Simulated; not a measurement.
# SeYb, PBEsol: a self-consistent calculation at fixed positions

Program: an electronic-structure code (development build), plane waves with its own PAW datasets. The cell matches entry 1010894 of the Crystallography Open Database, at 0.875 times its volume per atom.

## Input

Lengths are in Å, energies in eV and positions fractional. Keys for the starting density, mixing and convergence are left out.

```yaml
crystal:
  lattice:
    - [0.0, 2.806146, 2.806146]
    - [2.806146, 0.0, 2.806146]
    - [2.806146, 2.806146, 0.0]
  atoms:
    - { symbol: Se, position: [0.5, 0.5, 0.5] }
    - { symbol: Yb, position: [0.0, 0.0, 0.0] }
kpoints:
  mp_grid: { grid: [6, 6, 6], shift: [0.0, 0.0, 0.0] }
magnetization:
  spin_polarized: false
scf:
  occupations: { method: fermi_dirac }
  lower_state_search: "off"
hamiltonian:
  pseudopotentials: { kind: paw }
  xc: pbesol
basis:
  ecutwfc: 420
```

## Result

- Free energy: -19104.6890 eV per cell, -9552.3445 eV per atom (its zero depends on the PAW datasets)
- Energy extrapolated to zero smearing: -19104.6604 eV per cell
- Valence electrons: 40
- k-points at the start of the run: 16
- Spin: not polarised

Electrons near each atom are the smooth valence density's integral over a sphere (radii in Å: Se 1.40, Yb 1.40). The spheres may overlap, only waves up to 11 Å⁻¹ are summed, and the values aren't ionic charges.

| Atom | Electrons |
|---|---|
| Se 1 | 15.25 |
| Yb 2 | 22.19 |

Long-wave Fourier components of the smooth valence density, as its integral over the cell times exp(-iG·r), in electrons:

| h k l | d, Å | Re | Im |
|---|---|---|---|
| 0 0 1 | 3.240 | 5.72 | 0.00 |
| 0 1 0 | 3.240 | 5.72 | 0.00 |
| 1 0 0 | 3.240 | 5.72 | 0.00 |
| 1 1 1 | 3.240 | 5.72 | 0.00 |
| 0 1 1 | 2.806 | 26.2 | 0.00 |
| 1 0 1 | 2.806 | 26.2 | 0.00 |
| 1 1 0 | 2.806 | 26.2 | 0.00 |
| 0 1 -1 | 1.984 | 19.5 | 0.00 |
| 1 0 -1 | 1.984 | 19.5 | 0.00 |
| 1 1 2 | 1.984 | 19.5 | 0.00 |
| 1 -1 0 | 1.984 | 19.5 | 0.00 |
| 1 2 1 | 1.984 | 19.5 | 0.00 |
| 2 1 1 | 1.984 | 19.5 | 0.00 |
| 0 1 2 | 1.692 | 3.24 | 0.00 |

This state isn't known to be the ground state.
